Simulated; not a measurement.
# Cu3IrS8Yb4, PBE: a self-consistent calculation at fixed positions

Program: an electronic-structure code (development build), plane waves with its own PAW datasets. The cell is a crystal's, with a point defect. It was generated, and needn't be a real material.

## Input

Lengths are in Å, energies in eV and positions fractional. Keys for the starting density, mixing and convergence are left out.

```yaml
crystal:
  lattice:
    - [13.420093, -0.096212, -0.099987]
    - [-0.028594, 3.916003, 0.008135]
    - [-0.047307, 0.012951, 6.286786]
  atoms:
    - { symbol: Cu, position: [0.45957, 0.251869, 0.401121] }
    - { symbol: Cu, position: [0.041304, 0.754599, 0.872513] }
    - { symbol: Ir, position: [0.940546, 0.234006, 0.11448] }
    - { symbol: Cu, position: [0.55094, 0.746191, 0.615595] }
    - { symbol: S, position: [0.293563, 0.245588, 0.224307] }
    - { symbol: S, position: [0.222369, 0.769987, 0.725211] }
    - { symbol: S, position: [0.776714, 0.231884, 0.257737] }
    - { symbol: S, position: [0.712513, 0.748738, 0.75715] }
    - { symbol: Yb, position: [0.138715, 0.231803, 0.521768] }
    - { symbol: Yb, position: [0.372435, 0.706755, 0.978895] }
    - { symbol: Yb, position: [0.635254, 0.29762, 0.996507] }
    - { symbol: Yb, position: [0.871757, 0.717634, 0.513003] }
    - { symbol: S, position: [0.460736, 0.271768, 0.73762] }
    - { symbol: S, position: [0.025057, 0.723827, 0.245811] }
    - { symbol: S, position: [0.946101, 0.272888, 0.7565] }
    - { symbol: S, position: [0.546216, 0.745032, 0.255837] }
kpoints:
  mp_grid: { grid: [2, 5, 3], shift: [0.0, 0.5, 0.0] }
magnetization:
  spin_polarized: false
scf:
  occupations: { method: fermi_dirac }
  lower_state_search: "off"
hamiltonian:
  pseudopotentials: { kind: paw }
  xc: pbe
basis:
  ecutwfc: 420
```

## Result

- Free energy: -94223.3404 eV per cell, -5888.9588 eV per atom (its zero depends on the PAW datasets)
- Energy extrapolated to zero smearing: -94222.9687 eV per cell
- Valence electrons: 218
- k-points at the start of the run: 16
- Spin: not polarised

Electrons near each atom are the smooth valence density's integral over a sphere (radii in Å: Cu 1.40, Ir 1.40, S 1.32, Yb 1.40). The spheres may overlap, only waves up to 11 Å⁻¹ are summed, and the values aren't ionic charges.

| Atom | Electrons |
|---|---|
| Cu 1 | 18.72 |
| Cu 2 | 18.50 |
| Ir 3 | 16.05 |
| Cu 4 | 18.72 |
| S 5 | 5.34 |
| S 6 | 5.45 |
| S 7 | 5.42 |
| S 8 | 5.43 |
| Yb 9 | 22.06 |
| Yb 10 | 22.08 |
| Yb 11 | 22.12 |
| Yb 12 | 22.14 |
| S 13 | 5.59 |
| S 14 | 5.50 |
| S 15 | 5.62 |
| S 16 | 5.45 |

Long-wave Fourier components of the smooth valence density, as its integral over the cell times exp(-iG·r), in electrons:

| h k l | d, Å | Re | Im |
|---|---|---|---|
| 1 0 0 | 13.418 | -3.87 | 3.45 |
| 2 0 0 | 6.709 | 47.0 | 1.45 |
| 0 0 1 | 6.286 | -4.29 | 12.4 |
| 1 0 -1 | 5.725 | -11.4 | -0.84 |
| 1 0 1 | 5.660 | -4.56 | 4.83 |
| 2 0 -1 | 4.622 | -24.6 | -1.18 |
| 2 0 1 | 4.553 | 17.3 | 4.88 |
| 3 0 0 | 4.473 | -3.02 | 4.96 |
| 0 1 0 | 3.916 | -12.0 | 3.89 |
| 1 -1 0 | 3.774 | 9.38 | -9.67 |
| 1 1 0 | 3.744 | 5.74 | 0.15 |
| 3 0 -1 | 3.670 | 85.2 | -7.66 |
| 3 0 1 | 3.619 | 87.0 | -3.17 |
| 2 -1 0 | 3.403 | 24.0 | -12.9 |

This state isn't known to be the ground state.
